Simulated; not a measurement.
# O8Re2Bi2Sn, r2SCAN: a self-consistent calculation at fixed positions

Program: an electronic-structure code (development build), plane waves with its own PAW datasets. The cell is a crystal's, with a point defect. It was generated, and needn't be a real material.

## Input

Lengths are in Å, energies in eV and positions fractional. Keys for the starting density, mixing and convergence are left out.

```yaml
crystal:
  lattice:
    - [4.089236, -0.14547, 0.021299]
    - [2.327184, -8.348588, 0.090071]
    - [-0.030703, 0.05894, -5.61626]
  atoms:
    - { symbol: O, position: [0.183991, 0.620571, 0.511064] }
    - { symbol: O, position: [0.805316, 0.380304, 0.018808] }
    - { symbol: O, position: [0.812419, 0.378582, 0.501893] }
    - { symbol: O, position: [0.202762, 0.623841, 0.980827] }
    - { symbol: Re, position: [0.084027, 0.838733, 0.745703] }
    - { symbol: Re, position: [0.922137, 0.170913, 0.249533] }
    - { symbol: Bi, position: [0.329689, 0.367935, 0.741905] }
    - { symbol: Bi, position: [0.679524, 0.626694, 0.254497] }
    - { symbol: O, position: [0.590487, 0.818554, 0.756577] }
    - { symbol: O, position: [0.423286, 0.176372, 0.245932] }
    - { symbol: O, position: [0.996816, 0.00558, 0.991571] }
    - { symbol: O, position: [0.00347, 0.999806, 0.506821] }
    - { symbol: Sn, position: [0.476504, 0.022897, 0.464466] }
kpoints:
  mp_grid: { grid: [5, 2, 3], shift: [0.5, 0.5, 0.0] }
magnetization:
  spin_polarized: false
scf:
  occupations: { method: fermi_dirac }
  lower_state_search: "off"
hamiltonian:
  pseudopotentials: { kind: paw }
  xc: r2scan
total_charge: -2
basis:
  ecutwfc: 500
```

## Result

- Free energy: -57137.1274 eV per cell, -4395.1636 eV per atom (its zero depends on the PAW datasets)
- Energy extrapolated to zero smearing: -57137.0316 eV per cell
- Valence electrons: 124
- k-points at the start of the run: 15
- Spin: not polarised

Electrons near each atom are the smooth valence density's integral over a sphere (radii in Å: O 0.95, Re 1.40, Bi 1.40, Sn 1.40). The spheres may overlap, only waves up to 11 Å⁻¹ are summed, and the values aren't ionic charges.

| Atom | Electrons |
|---|---|
| O 1 | 5.64 |
| O 2 | 5.64 |
| O 3 | 5.65 |
| O 4 | 5.62 |
| Re 5 | 14.08 |
| Re 6 | 14.14 |
| Bi 7 | 12.62 |
| Bi 8 | 12.59 |
| O 9 | 5.72 |
| O 10 | 5.97 |
| O 11 | 5.76 |
| O 12 | 5.97 |
| Sn 13 | 13.28 |

Long-wave Fourier components of the smooth valence density, as its integral over the cell times exp(-iG·r), in electrons:

| h k l | d, Å | Re | Im |
|---|---|---|---|
| 0 1 0 | 8.259 | 7.62 | -2.57 |
| 0 0 1 | 5.615 | -12.2 | -1.60 |
| 0 1 -1 | 4.686 | 4.92 | 2.91 |
| 0 1 1 | 4.602 | -24.2 | -0.06 |
| 0 2 0 | 4.130 | 2.91 | -2.92 |
| 1 1 0 | 4.028 | 10.8 | -0.96 |
| 1 0 0 | 3.900 | 7.64 | -1.19 |
| 1 2 0 | 3.394 | 0.28 | 1.19 |
| 0 2 -1 | 3.358 | 31.2 | 2.97 |
| 0 2 1 | 3.296 | -47.2 | 0.49 |
| 1 1 -1 | 3.296 | 30.4 | -3.44 |
| 1 1 1 | 3.251 | -11.9 | 2.52 |
| 1 0 -1 | 3.210 | -12.3 | -0.37 |
| 1 0 1 | 3.196 | 27.1 | 3.60 |

This state isn't known to be the ground state.
